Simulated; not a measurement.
# Br4Sn2S4, HSE06: a self-consistent calculation at fixed positions

Program: an electronic-structure code (development build), plane waves with its own PAW datasets. The cell is a known structure type with other elements put in, then strained and with its atoms displaced. It was generated, and needn't be a real material.

## Input

Lengths are in Å, energies in eV and positions fractional. Keys for the starting density, mixing and convergence are left out.

```yaml
crystal:
  lattice:
    - [6.747558, -0.00633, -0.06169]
    - [3.379371, -5.978991, -0.015214]
    - [2.646362, 0.01518, -6.852823]
  atoms:
    - { symbol: Br, position: [0.40837, 0.597534, 0.239543] }
    - { symbol: Br, position: [0.988665, 0.591691, 0.768537] }
    - { symbol: Br, position: [0.561684, 0.451388, 0.744075] }
    - { symbol: Br, position: [0.003002, 0.381925, 0.232321] }
    - { symbol: Sn, position: [0.111976, 0.747485, 0.032157] }
    - { symbol: Sn, position: [0.856208, 0.271973, 0.98541] }
    - { symbol: S, position: [0.818333, 0.046772, 0.303716] }
    - { symbol: S, position: [0.16336, 0.987388, 0.68759] }
    - { symbol: S, position: [0.661715, 0.992888, 0.141697] }
    - { symbol: S, position: [0.31194, 0.003828, 0.868751] }
kpoints:
  mp_grid: { grid: [2, 2, 2], shift: [0, 0, 0] }
magnetization:
  spin_polarized: false
scf:
  occupations: { method: fermi_dirac }
hamiltonian:
  pseudopotentials: { kind: paw }
  xc: hse06
basis:
  ecutwfc: 420
```

## Result

The hybrid ran on the mesh above. Its free energy and density were then corrected to a 3×3×3 mesh, by adding the change that a PBE run showed between the two meshes.

- Free energy: -26806.1499 eV per cell, -2680.6150 eV per atom (its zero depends on the PAW datasets)
- Valence electrons: 80
- k-points at the start of the run: 8
- Spin: not polarised

Electrons near each atom are the smooth valence density's integral over a sphere (radii in Å: Br 1.40, Sn 1.40, S 1.32). The spheres may overlap, only waves up to 11 Å⁻¹ are summed, and the values aren't ionic charges.

| Atom | Electrons |
|---|---|
| Br 1 | 6.06 |
| Br 2 | 6.03 |
| Br 3 | 6.01 |
| Br 4 | 6.06 |
| Sn 5 | 12.07 |
| Sn 6 | 12.06 |
| S 7 | 5.51 |
| S 8 | 5.50 |
| S 9 | 5.45 |
| S 10 | 5.53 |

Long-wave Fourier components of the smooth valence density, as its integral over the cell times exp(-iG·r), in electrons:

| h k l | d, Å | Re | Im |
|---|---|---|---|
| 0 0 1 | 6.828 | 28.5 | -1.56 |
| 0 1 0 | 5.976 | -1.47 | -0.02 |
| 1 1 0 | 5.562 | 18.4 | -1.76 |
| 1 0 0 | 5.546 | 17.2 | 0.86 |
| 1 0 1 | 5.226 | 18.1 | 0.56 |
| 1 1 1 | 5.222 | 18.3 | -0.90 |
| 0 1 -1 | 4.509 | -0.17 | 1.76 |
| 0 1 1 | 4.485 | 0.31 | -0.88 |
| 1 1 -1 | 3.757 | 0.77 | 1.05 |
| 1 0 -1 | 3.745 | 6.08 | 1.54 |
| 1 0 2 | 3.458 | 7.32 | 0.28 |
| 1 1 2 | 3.452 | 12.4 | -0.79 |
| 0 0 2 | 3.414 | -2.48 | -2.77 |
| 1 2 0 | 3.368 | -16.3 | 0.94 |

This state isn't known to be the ground state.
